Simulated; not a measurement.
# ReTiSi2S2Zr2, r2SCAN: a self-consistent calculation at fixed positions

Program: an electronic-structure code (development build), plane waves with its own PAW datasets. The cell is a stack of two films. It was generated, and needn't be a real material.

## Input

Lengths are in Å, energies in eV and positions fractional. Keys for the starting density, mixing and convergence are left out.

```yaml
crystal:
  lattice:
    - [3.253731, -0.015229, 0.015683]
    - [-0.015229, 3.295482, -0.007062]
    - [0.058272, -0.026241, 12.160674]
  atoms:
    - { symbol: Re, position: [0.345983, 0.807995, 0.056389] }
    - { symbol: Ti, position: [0.875953, 0.345999, 0.169557] }
    - { symbol: Si, position: [0.386467, 0.747304, 0.865965] }
    - { symbol: Si, position: [0.866248, 0.265165, 0.870837] }
    - { symbol: S, position: [0.372455, 0.255847, 0.584741] }
    - { symbol: S, position: [0.872528, 0.726107, 0.408216] }
    - { symbol: Zr, position: [0.393595, 0.263899, 0.33194] }
    - { symbol: Zr, position: [0.867995, 0.745932, 0.673788] }
kpoints:
  mp_grid: { grid: [6, 6, 2], shift: [0.5, 0.0, 0.0] }
magnetization:
  spin_polarized: false
scf:
  occupations: { method: fermi_dirac }
  lower_state_search: "off"
hamiltonian:
  pseudopotentials: { kind: paw }
  xc: r2scan
basis:
  ecutwfc: 500
```

## Result

- Free energy: -24867.6069 eV per cell, -3108.4509 eV per atom (its zero depends on the PAW datasets)
- Energy extrapolated to zero smearing: -24867.5374 eV per cell
- Valence electrons: 71
- k-points at the start of the run: 36
- Spin: not polarised

Electrons near each atom are the smooth valence density's integral over a sphere (radii in Å: Re 1.40, Ti 1.40, Si 1.40, S 1.32, Zr 1.40). The spheres may overlap, only waves up to 11 Å⁻¹ are summed, and the values aren't ionic charges.

| Atom | Electrons |
|---|---|
| Re 1 | 13.64 |
| Ti 2 | 11.25 |
| Si 3 | 4.21 |
| Si 4 | 3.78 |
| S 5 | 5.61 |
| S 6 | 5.69 |
| Zr 7 | 10.49 |
| Zr 8 | 10.20 |

Long-wave Fourier components of the smooth valence density, as its integral over the cell times exp(-iG·r), in electrons:

| h k l | d, Å | Re | Im |
|---|---|---|---|
| 0 0 1 | 12.160 | 3.61 | -9.69 |
| 0 0 2 | 6.080 | -2.68 | -10.7 |
| 0 0 3 | 4.053 | 9.44 | -7.26 |
| 0 1 0 | 3.295 | -2.74 | 1.97 |
| 1 0 0 | 3.253 | -0.45 | -1.11 |
| 0 1 -1 | 3.184 | 12.4 | 1.88 |
| 0 1 1 | 3.177 | -9.33 | 8.14 |
| 1 0 1 | 3.151 | -4.71 | -1.48 |
| 1 0 -1 | 3.135 | 1.60 | -6.92 |
| 0 0 4 | 3.040 | -12.5 | -2.02 |
| 0 1 -2 | 2.902 | -0.47 | 7.31 |
| 0 1 2 | 2.892 | 9.23 | 9.06 |
| 1 0 2 | 2.880 | -3.02 | -13.5 |
| 1 0 -2 | 2.857 | -9.00 | -2.92 |

This state isn't known to be the ground state.
